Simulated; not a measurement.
# Si2Cu2Cr2, r2SCAN: a self-consistent calculation at fixed positions

Program: an electronic-structure code (development build), plane waves with its own PAW datasets. The cell is a known structure type with other elements put in, then strained and with its atoms displaced. It was generated, and needn't be a real material.

## Input

Lengths are in Å, energies in eV and positions fractional. Keys for the starting density, mixing and convergence are left out.

```yaml
crystal:
  lattice:
    - [3.739511, -0.015896, 0.082559]
    - [-1.883522, 3.316754, -0.028474]
    - [0.145942, 0.026139, 6.745207]
  atoms:
    - { symbol: Si, position: [0.336833, 0.658674, 0.746733] }
    - { symbol: Si, position: [0.661412, 0.33171, 0.246308] }
    - { symbol: Cu, position: [0.347783, 0.692867, 0.255265] }
    - { symbol: Cu, position: [0.654354, 0.321354, 0.755014] }
    - { symbol: Cr, position: [0.006629, 0.00921, 0.998249] }
    - { symbol: Cr, position: [0.97923, 0.984171, 0.500197] }
kpoints:
  mp_grid: { grid: [6, 5, 3], shift: [0.0, 0.0, 0.5] }
magnetization:
  spin_polarized: false
scf:
  occupations: { method: cold, width: 0.0239 }
  lower_state_search: "off"
hamiltonian:
  pseudopotentials: { kind: paw }
  xc: r2scan
basis:
  ecutwfc: 500
```

## Result

- Free energy: -21303.0142 eV per cell, -3550.5024 eV per atom (its zero depends on the PAW datasets)
- Energy extrapolated to zero smearing: -21303.0142 eV per cell
- Valence electrons: 74
- k-points at the start of the run: 46
- Spin: not polarised

Electrons near each atom are the smooth valence density's integral over a sphere (radii in Å: Si 1.40, Cu 1.40, Cr 1.40). The spheres may overlap, only waves up to 11 Å⁻¹ are summed, and the values aren't ionic charges.

| Atom | Electrons |
|---|---|
| Si 1 | 3.82 |
| Si 2 | 3.81 |
| Cu 3 | 19.24 |
| Cu 4 | 19.25 |
| Cr 5 | 13.12 |
| Cr 6 | 13.13 |

Long-wave Fourier components of the smooth valence density, as its integral over the cell times exp(-iG·r), in electrons:

| h k l | d, Å | Re | Im |
|---|---|---|---|
| 0 0 1 | 6.740 | -0.02 | 0.16 |
| 0 0 2 | 3.370 | -13.3 | 2.04 |
| 0 1 0 | 3.309 | 6.47 | 0.91 |
| 1 -1 0 | 3.266 | 2.45 | -0.11 |
| 1 0 0 | 3.242 | 0.93 | 0.99 |
| 0 1 1 | 2.980 | 24.9 | -3.54 |
| 1 -1 1 | 2.979 | 22.8 | 0.14 |
| 1 0 1 | 2.970 | -22.0 | -0.53 |
| 0 1 -1 | 2.961 | -24.9 | -1.23 |
| 1 -1 -1 | 2.900 | -22.5 | -2.05 |
| 1 0 -1 | 2.875 | 21.9 | -1.07 |
| 1 0 2 | 2.387 | 30.7 | -0.17 |
| 1 -1 2 | 2.387 | 29.6 | 0.17 |
| 0 1 2 | 2.370 | 25.8 | -0.59 |

This state isn't known to be the ground state.
